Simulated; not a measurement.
# In2Co3S2, r2SCAN +U: a self-consistent calculation at fixed positions

Program: an electronic-structure code (development build), plane waves with its own PAW datasets. The cell matches entry 7221270 of the Crystallography Open Database, at 1.003 times its volume per atom.

## Input

Lengths are in Å, energies in eV and positions fractional. Keys for the starting density, mixing and convergence are left out.

```yaml
crystal:
  lattice:
    - [5.4979841, 0.0, 0.0]
    - [2.92243613, 4.65695698, 0.0]
    - [2.92243613, 1.6162658, 4.36747982]
  atoms:
    - { symbol: In, position: [0.0, 0.0, 0.0] }
    - { symbol: Co, position: [0.5, 0.0, 0.0], spin: 3.0 }
    - { symbol: Co, position: [0.0, 0.5, 0.0], spin: 3.0 }
    - { symbol: Co, position: [0.0, 0.0, 0.5], spin: 3.0 }
    - { symbol: S, position: [0.279, 0.279, 0.279] }
    - { symbol: S, position: [0.721, 0.721, 0.721] }
    - { symbol: In, position: [0.5, 0.5, 0.5] }
kpoints:
  mp_grid: { grid: [4, 4, 4], shift: [0.5, 0.5, 0.5] }
magnetization:
  spin_polarized: true
scf:
  occupations: { method: methfessel_paxton, width: 0.0864 }
hamiltonian:
  pseudopotentials: { kind: paw }
  xc: r2scan
  hubbard:
    projectors: all-electron-ortho-atomic
    sites: [{ species: Co, l: d, u: 4.57, j: 0.47 }]
basis:
  ecutwfc: 500
```

## Result

- Free energy: -28426.4565 eV per cell, -4060.9224 eV per atom (its zero depends on the PAW datasets)
- Energy extrapolated to zero smearing: -28426.4560 eV per cell
- Valence electrons: 89
- k-points at the start of the run: 32 (the crystal's symmetry wasn't imposed)
- Spin: collinear
- Total spin moment of the cell: about 4.5 μB

Electrons near each atom are the smooth valence density's integral over a sphere (radii in Å: In 1.40, Co 1.39, S 1.32). The spheres may overlap, only waves up to 11 Å⁻¹ are summed, and the values aren't ionic charges. The spin moments are the program's own, from other spheres that don't overlap.

| Atom | Electrons | Spin moment, μB |
|---|---|---|
| In 1 | 11.48 | -0.08 |
| Co 2 | 17.07 | 1.61 |
| Co 3 | 17.07 | 1.61 |
| Co 4 | 17.07 | 1.61 |
| S 5 | 5.65 | -0.08 |
| S 6 | 5.65 | -0.08 |
| In 7 | 11.61 | -0.04 |

Long-wave Fourier components of the smooth valence density, as its integral over the cell times exp(-iG·r), in electrons:

| h k l | d, Å | Re | Im |
|---|---|---|---|
| 1 1 1 | 4.559 | -39.9 | 0.00 |
| 0 1 0 | 4.367 | 13.1 | 0.00 |
| 1 0 0 | 4.367 | 13.1 | 0.00 |
| 0 0 1 | 4.367 | 13.1 | 0.00 |
| 0 1 1 | 3.822 | -2.66 | 0.00 |
| 1 0 1 | 3.822 | -2.66 | 0.00 |
| 1 1 0 | 3.822 | -2.66 | 0.00 |
| 1 2 1 | 2.746 | 5.12 | 0.00 |
| 2 1 1 | 2.746 | 5.12 | 0.00 |
| 1 1 2 | 2.746 | 5.12 | 0.00 |
| 1 -1 0 | 2.661 | 5.81 | 0.00 |
| 0 1 -1 | 2.661 | 5.81 | 0.00 |
| 1 0 -1 | 2.661 | 5.81 | 0.00 |
| 1 2 2 | 2.352 | 8.31 | 0.00 |

This state isn't known to be the ground state.
